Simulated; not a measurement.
# Sn2Ag6, PBE with spin-orbit coupling: a self-consistent calculation at fixed positions

Program: an electronic-structure code (development build), plane waves with its own PAW datasets. The cell is a known structure type with other elements put in, at an estimated volume. It was generated, and needn't be a real material.

## Input

Lengths are in Å, energies in eV and positions fractional. Keys for the starting density, mixing and convergence are left out.

```yaml
crystal:
  lattice:
    - [3.103077, 5.374687, 0.0]
    - [-3.103077, 5.374687, 0.0]
    - [0.0, 0.0, 4.758052]
  atoms:
    - { symbol: Sn, position: [0.3333, 0.3334, 0.25] }
    - { symbol: Sn, position: [0.6666, 0.6667, 0.75] }
    - { symbol: Ag, position: [0.833, 0.833, 0.25] }
    - { symbol: Ag, position: [0.167, 0.666, 0.75] }
    - { symbol: Ag, position: [0.334, 0.833, 0.25] }
    - { symbol: Ag, position: [0.167, 0.167, 0.75] }
    - { symbol: Ag, position: [0.833, 0.334, 0.25] }
    - { symbol: Ag, position: [0.666, 0.167, 0.75] }
kpoints:
  mp_grid: { grid: [4, 4, 4], shift: [0.0, 0.0, 0.5] }
magnetization:
  noncollinear: true
  spin_orbit: true
scf:
  occupations: { method: fermi_dirac }
hamiltonian:
  pseudopotentials: { kind: paw_fr }
  xc: pbe
basis:
  ecutwfc: 420
```

## Result

- Free energy: -57610.2148 eV per cell, -7201.2768 eV per atom (its zero depends on the PAW datasets)
- Energy extrapolated to zero smearing: -57610.1698 eV per cell
- Valence electrons: 142
- k-points at the start of the run: 14
- Spin: spinor wavefunctions, with every site's spin moment under 0.01 μB

Electrons near each atom are the smooth valence density's integral over a sphere (radii in Å: Sn 1.40, Ag 1.40). The spheres may overlap, only waves up to 11 Å⁻¹ are summed, and the values aren't ionic charges.

| Atom | Electrons |
|---|---|
| Sn 1 | 12.19 |
| Sn 2 | 12.19 |
| Ag 3 | 18.02 |
| Ag 4 | 18.02 |
| Ag 5 | 18.02 |
| Ag 6 | 18.02 |
| Ag 7 | 18.02 |
| Ag 8 | 18.02 |

Long-wave Fourier components of the smooth valence density, as the integral over the cell of the density times exp(-iG·r), in electrons:

| h k l | d, Å | Re | Im |
|---|---|---|---|
| 0 1 0 | 5.375 | 4.83 | 0.00 |
| 1 0 0 | 5.375 | 4.83 | 0.00 |
| 1 1 0 | 5.375 | 4.84 | 0.00 |
| 0 1 1 | 3.563 | 8.43 | 0.01 |
| 0 1 -1 | 3.563 | -8.43 | -0.01 |
| 1 0 1 | 3.563 | 8.43 | -0.01 |
| 1 0 -1 | 3.563 | -8.43 | 0.01 |
| 1 1 1 | 3.563 | -8.42 | 0.00 |
| 1 1 -1 | 3.563 | 8.42 | 0.00 |
| 1 -1 0 | 3.103 | -9.11 | 0.01 |
| 1 2 0 | 3.103 | -9.11 | -0.01 |
| 2 1 0 | 3.103 | -9.11 | 0.01 |
| 0 2 0 | 2.687 | -42.0 | 0.00 |
| 2 0 0 | 2.687 | -42.0 | 0.00 |

This state isn't known to be the ground state.
